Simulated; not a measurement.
# Mn2Sr4Sn2H2I2, a composed functional: a self-consistent calculation at fixed positions

Program: an electronic-structure code (development build), plane waves with its own PAW datasets. The cell is a stack of two films. It was generated, and needn't be a real material.

## Input

Lengths are in Å, energies in eV and positions fractional. Keys for the starting density, mixing and convergence are left out.

```yaml
crystal:
  lattice:
    - [8.074312, 0.271507, -0.19929]
    - [-0.151283, -4.49728, 0.042733]
    - [-0.244116, -0.093943, 10.168129]
  atoms:
    - { symbol: Mn, position: [0.998089, 0.998679, 0.109394], spin: 4.5 }
    - { symbol: Mn, position: [0.975228, 0.474088, 0.3432], spin: -4.5 }
    - { symbol: Sr, position: [0.675065, 0.989627, 0.383965] }
    - { symbol: Sr, position: [0.302433, 0.503657, 0.115204] }
    - { symbol: Sn, position: [0.207646, 0.017141, 0.322254] }
    - { symbol: Sn, position: [0.793365, 0.538361, 0.098129] }
    - { symbol: Sr, position: [0.265101, 0.209481, 0.623029] }
    - { symbol: Sr, position: [0.883794, 0.723027, 0.85273] }
    - { symbol: H, position: [0.062512, 0.698918, 0.624154] }
    - { symbol: H, position: [0.047921, 0.191851, 0.867617] }
    - { symbol: I, position: [0.748287, 0.228439, 0.611853] }
    - { symbol: I, position: [0.346566, 0.679973, 0.845399] }
kpoints:
  mp_grid: { grid: [3, 4, 2], shift: [0.5, 0.5, 0.5] }
magnetization:
  spin_polarized: true
scf:
  occupations: { method: fermi_dirac }
hamiltonian:
  pseudopotentials: { kind: paw }
  xc: { exchange: { pbe: 0.18, b88: 0.82 }, correlation: lda }
total_charge: -1
basis:
  ecutwfc: 420
```

## Result

- Free energy: -49661.0365 eV per cell, -4138.4197 eV per atom (its zero depends on the PAW datasets)
- Energy extrapolated to zero smearing: -49660.9302 eV per cell
- Valence electrons: 135
- k-points at the start of the run: 12
- Spin: collinear
- Total spin moment of the cell: about 0.0 μB

Electrons near each atom are the smooth valence density's integral over a sphere (radii in Å: Mn 1.40, Sr 1.40, Sn 1.40, H 0.66, I 1.40). The spheres may overlap, only waves up to 11 Å⁻¹ are summed, and the values aren't ionic charges. The spin moments are the program's own, from other spheres that don't overlap.

| Atom | Electrons | Spin moment, μB |
|---|---|---|
| Mn 1 | 14.21 | 3.49 |
| Mn 2 | 14.01 | -3.79 |
| Sr 3 | 8.19 | 0.01 |
| Sr 4 | 8.13 | 0.00 |
| Sn 5 | 12.46 | 0.00 |
| Sn 6 | 12.49 | 0.01 |
| Sr 7 | 8.02 | 0.00 |
| Sr 8 | 8.15 | 0.01 |
| H 9 | 0.63 | 0.00 |
| H 10 | 0.64 | 0.01 |
| I 11 | 15.32 | -0.01 |
| I 12 | 15.29 | 0.00 |

Long-wave Fourier components of the smooth valence density, as its integral over the cell times exp(-iG·r), in electrons:

| h k l | d, Å | Re | Im |
|---|---|---|---|
| 0 0 1 | 10.158 | 4.02 | -14.3 |
| 1 0 0 | 8.054 | 26.8 | 1.10 |
| 1 0 -1 | 6.463 | 4.52 | 15.7 |
| 1 0 1 | 6.169 | 4.61 | -28.3 |
| 0 0 2 | 5.079 | -8.75 | -3.47 |
| 0 1 0 | 4.489 | -2.83 | -0.85 |
| 1 0 -2 | 4.392 | -19.0 | 17.6 |
| 1 0 2 | 4.206 | 13.9 | 9.64 |
| 0 1 1 | 4.131 | -14.8 | 22.2 |
| 0 1 -1 | 4.082 | -8.82 | 30.5 |
| 1 -1 0 | 4.037 | -6.97 | -3.10 |
| 2 0 0 | 4.027 | -23.5 | 20.4 |
| 1 1 0 | 3.815 | 10.2 | -8.66 |
| 2 0 -1 | 3.806 | 23.3 | 32.8 |

This state isn't known to be the ground state.
